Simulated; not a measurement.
# Br6K2MnO, PBE +U: a self-consistent calculation at fixed positions

Program: an electronic-structure code (development build), plane waves with its own PAW datasets. The cell is a crystal's, with a point defect. It was generated, and needn't be a real material.

## Input

Lengths are in Å, energies in eV and positions fractional. Keys for the starting density, mixing and convergence are left out.

```yaml
crystal:
  lattice:
    - [0.044096, 5.126754, 5.043682]
    - [5.184683, -0.077924, 5.165703]
    - [5.139844, 5.203936, -0.033086]
  atoms:
    - { symbol: Br, position: [0.770924, 0.232672, 0.195823] }
    - { symbol: Br, position: [0.244971, 0.710593, 0.247054] }
    - { symbol: Br, position: [0.213127, 0.771586, 0.749479] }
    - { symbol: Br, position: [0.779088, 0.276248, 0.750829] }
    - { symbol: Br, position: [0.241991, 0.265054, 0.8041] }
    - { symbol: Br, position: [0.754977, 0.828025, 0.231632] }
    - { symbol: K, position: [0.238673, 0.260216, 0.237305] }
    - { symbol: K, position: [0.766896, 0.794872, 0.768283] }
    - { symbol: Mn, position: [0.039501, 0.982951, 0.007242] }
    - { symbol: O, position: [0.406218, 0.386274, 0.440189] }
kpoints:
  mp_grid: { grid: [3, 3, 3], shift: [0.0, 0.0, 0.0] }
magnetization:
  spin_polarized: true
scf:
  occupations: { method: tetrahedron }
hamiltonian:
  pseudopotentials: { kind: paw }
  xc: pbe
  hubbard:
    projectors: all-electron-ortho-atomic
    sites: [{ species: Mn, l: d, u_eff: 4.45 }]
total_charge: 1
basis:
  ecutwfc: 420
```

## Result

- Free energy: -24246.3710 eV per cell, -2424.6371 eV per atom (its zero depends on the PAW datasets)
- Valence electrons: 80
- k-points at the start of the run: 14
- Spin: collinear
- Total spin moment of the cell: about 4.0 μB

Electrons near each atom are the smooth valence density's integral over a sphere (radii in Å: Br 1.40, K 1.40, Mn 1.40, O 0.95). The spheres may overlap, only waves up to 11 Å⁻¹ are summed, and the values aren't ionic charges. The spin moments are the program's own, from other spheres that don't overlap.

| Atom | Electrons | Spin moment, μB |
|---|---|---|
| Br 1 | 6.05 | -0.09 |
| Br 2 | 6.07 | 0.01 |
| Br 3 | 6.06 | -0.08 |
| Br 4 | 5.96 | -0.18 |
| Br 5 | 5.96 | 0.00 |
| Br 6 | 6.10 | -0.15 |
| K 7 | 7.80 | 0.00 |
| K 8 | 7.79 | 0.00 |
| Mn 9 | 14.54 | 3.68 |
| O 10 | 5.29 | 0.50 |

Eigenvalues of the Hubbard occupation matrices (spin up; spin down):

- Mn 9 3d: 0.82 0.88 0.99 0.99 1.00; 0.06 0.06 0.07 0.21 0.27

Long-wave Fourier components of the smooth valence density, as its integral over the cell times exp(-iG·r), in electrons:

| h k l | d, Å | Re | Im |
|---|---|---|---|
| 0 1 0 | 6.046 | 11.8 | -3.14 |
| 0 0 1 | 5.976 | 14.0 | -2.47 |
| 1 1 1 | 5.926 | 14.3 | -6.54 |
| 1 0 0 | 5.858 | 13.2 | -6.20 |
| 1 0 1 | 5.202 | 11.4 | 3.18 |
| 0 1 1 | 5.140 | 11.5 | 3.05 |
| 1 1 0 | 5.119 | 11.1 | 8.79 |
| 0 1 -1 | 3.705 | 20.5 | 1.17 |
| 1 2 1 | 3.659 | 11.3 | 1.70 |
| 1 1 2 | 3.657 | 11.7 | -6.94 |
| 1 -1 0 | 3.656 | 19.2 | -0.12 |
| 1 0 -1 | 3.596 | 20.5 | -1.89 |
| 2 1 1 | 3.595 | 11.3 | 1.85 |
| 1 -1 1 | 3.160 | 9.81 | -4.62 |

This state isn't known to be the ground state.
